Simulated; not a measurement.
# NCoAl3, a composed functional: a self-consistent calculation at fixed positions

Program: an electronic-structure code (development build), plane waves with its own PAW datasets. The cell is a known structure type with other elements put in, at an estimated volume. It was generated, and needn't be a real material.

## Input

Lengths are in Å, energies in eV and positions fractional. Keys for the starting density, mixing and convergence are left out.

```yaml
crystal:
  lattice:
    - [4.10112473, 0.0, 0.0]
    - [0.0, 4.10112473, 0.0]
    - [0.0, 0.0, 4.10112473]
  atoms:
    - { symbol: "N", position: [0.0, 0.0, 0.0] }
    - { symbol: Co, position: [0.5, 0.5, 0.5], spin: 3.0 }
    - { symbol: Al, position: [0.0, 0.5, 0.5] }
    - { symbol: Al, position: [0.5, 0.0, 0.5] }
    - { symbol: Al, position: [0.5, 0.5, 0.0] }
kpoints:
  mp_grid: { grid: [5, 5, 5], shift: [0, 0, 0] }
magnetization:
  spin_polarized: true
scf:
  occupations: { method: fermi_dirac }
hamiltonian:
  pseudopotentials: { kind: paw }
  xc:
    exchange: hjs_pbesol
    correlation: pbesol
    exx: { coeff: 0.264, omega: 0.246 }
basis:
  ecutwfc: 420
```

## Result

- Free energy: -7062.5800 eV per cell, -1412.5160 eV per atom (its zero depends on the PAW datasets)
- Energy extrapolated to zero smearing: -7062.5462 eV per cell
- Valence electrons: 31
- k-points at the start of the run: 10
- Spin: collinear
- Total spin moment of the cell: about 2.5 μB

Electrons near each atom are the smooth valence density's integral over a sphere (radii in Å: N 1.02, Co 1.39, Al 1.40). The spheres may overlap, only waves up to 11 Å⁻¹ are summed, and the values aren't ionic charges. The spin moments are the program's own, from other spheres that don't overlap.

| Atom | Electrons | Spin moment, μB |
|---|---|---|
| N 1 | 4.27 | 1.90 |
| Co 2 | 18.30 | 0.14 |
| Al 3 | 2.75 | 0.04 |
| Al 4 | 2.75 | 0.04 |
| Al 5 | 2.75 | 0.04 |

Long-wave Fourier components of the smooth valence density, as its integral over the cell times exp(-iG·r), in electrons:

| h k l | d, Å | Re | Im |
|---|---|---|---|
| 0 0 1 | 4.101 | -11.9 | 0.00 |
| 0 1 0 | 4.101 | -11.9 | 0.00 |
| 1 0 0 | 4.101 | -11.9 | 0.00 |
| 0 1 1 | 2.900 | 15.4 | 0.00 |
| 0 1 -1 | 2.900 | 15.4 | 0.00 |
| 1 0 1 | 2.900 | 15.4 | 0.00 |
| 1 0 -1 | 2.900 | 15.4 | 0.00 |
| 1 1 0 | 2.900 | 15.4 | 0.00 |
| 1 -1 0 | 2.900 | 15.4 | 0.00 |
| 1 1 1 | 2.368 | -8.23 | 0.00 |
| 1 1 -1 | 2.368 | -8.23 | 0.00 |
| 1 -1 1 | 2.368 | -8.23 | 0.00 |
| 1 -1 -1 | 2.368 | -8.23 | 0.00 |
| 0 0 2 | 2.051 | 11.3 | 0.00 |

This state isn't known to be the ground state.
